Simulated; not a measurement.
# Sn2Ca2, a composed functional: a self-consistent calculation at fixed positions

Program: an electronic-structure code (development build), plane waves with its own PAW datasets. The cell is a known structure type with other elements put in, at an estimated volume. It was generated, and needn't be a real material.

## Input

Lengths are in Å, energies in eV and positions fractional. Keys for the starting density, mixing and convergence are left out.

```yaml
crystal:
  lattice:
    - [-4.24081, 0.0, 0.0]
    - [0.0, -4.978342, 0.0]
    - [0.0, 2.489171, 5.854162]
  atoms:
    - { symbol: Sn, position: [0.75, 0.07, 0.14] }
    - { symbol: Sn, position: [0.25, 0.93, 0.86] }
    - { symbol: Ca, position: [0.75, 0.36, 0.72] }
    - { symbol: Ca, position: [0.25, 0.64, 0.28] }
kpoints:
  mp_grid: { grid: [4, 4, 3], shift: [0.0, 0.5, 0.0] }
magnetization:
  spin_polarized: false
scf:
  occupations: { method: fermi_dirac }
  lower_state_search: "off"
hamiltonian:
  pseudopotentials: { kind: paw }
  xc: { exchange: r2scan, correlation: pbe }
basis:
  ecutwfc: 500
```

## Result

- Free energy: -15722.5732 eV per cell, -3930.6433 eV per atom (its zero depends on the PAW datasets)
- Energy extrapolated to zero smearing: -15722.5526 eV per cell
- Valence electrons: 48
- k-points at the start of the run: 18
- Spin: not polarised

Electrons near each atom are the smooth valence density's integral over a sphere (radii in Å: Sn 1.40, Ca 1.40). The spheres may overlap, only waves up to 11 Å⁻¹ are summed, and the values aren't ionic charges.

| Atom | Electrons |
|---|---|
| Sn 1 | 12.43 |
| Sn 2 | 12.43 |
| Ca 3 | 8.34 |
| Ca 4 | 8.34 |

Long-wave Fourier components of the smooth valence density, as its integral over the cell times exp(-iG·r), in electrons:

| h k l | d, Å | Re | Im |
|---|---|---|---|
| 0 0 1 | 5.854 | 12.1 | 0.00 |
| 0 1 0 | 4.581 | 10.2 | 0.00 |
| 0 1 -1 | 4.581 | 10.2 | 0.00 |
| 1 0 1 | 3.434 | 2.24 | 0.00 |
| 1 0 -1 | 3.434 | -2.24 | 0.00 |
| 1 1 0 | 3.112 | 16.1 | 0.00 |
| 1 1 -1 | 3.112 | -16.1 | 0.00 |
| 1 -1 0 | 3.112 | -16.1 | 0.00 |
| 1 -1 1 | 3.112 | 16.1 | 0.00 |
| 0 1 1 | 3.071 | 14.0 | 0.00 |
| 0 1 -2 | 3.071 | 14.0 | 0.00 |
| 0 0 2 | 2.927 | -13.4 | 0.00 |
| 0 2 -1 | 2.489 | 22.7 | 0.00 |
| 1 1 1 | 2.488 | 17.6 | 0.00 |

This state isn't known to be the ground state.
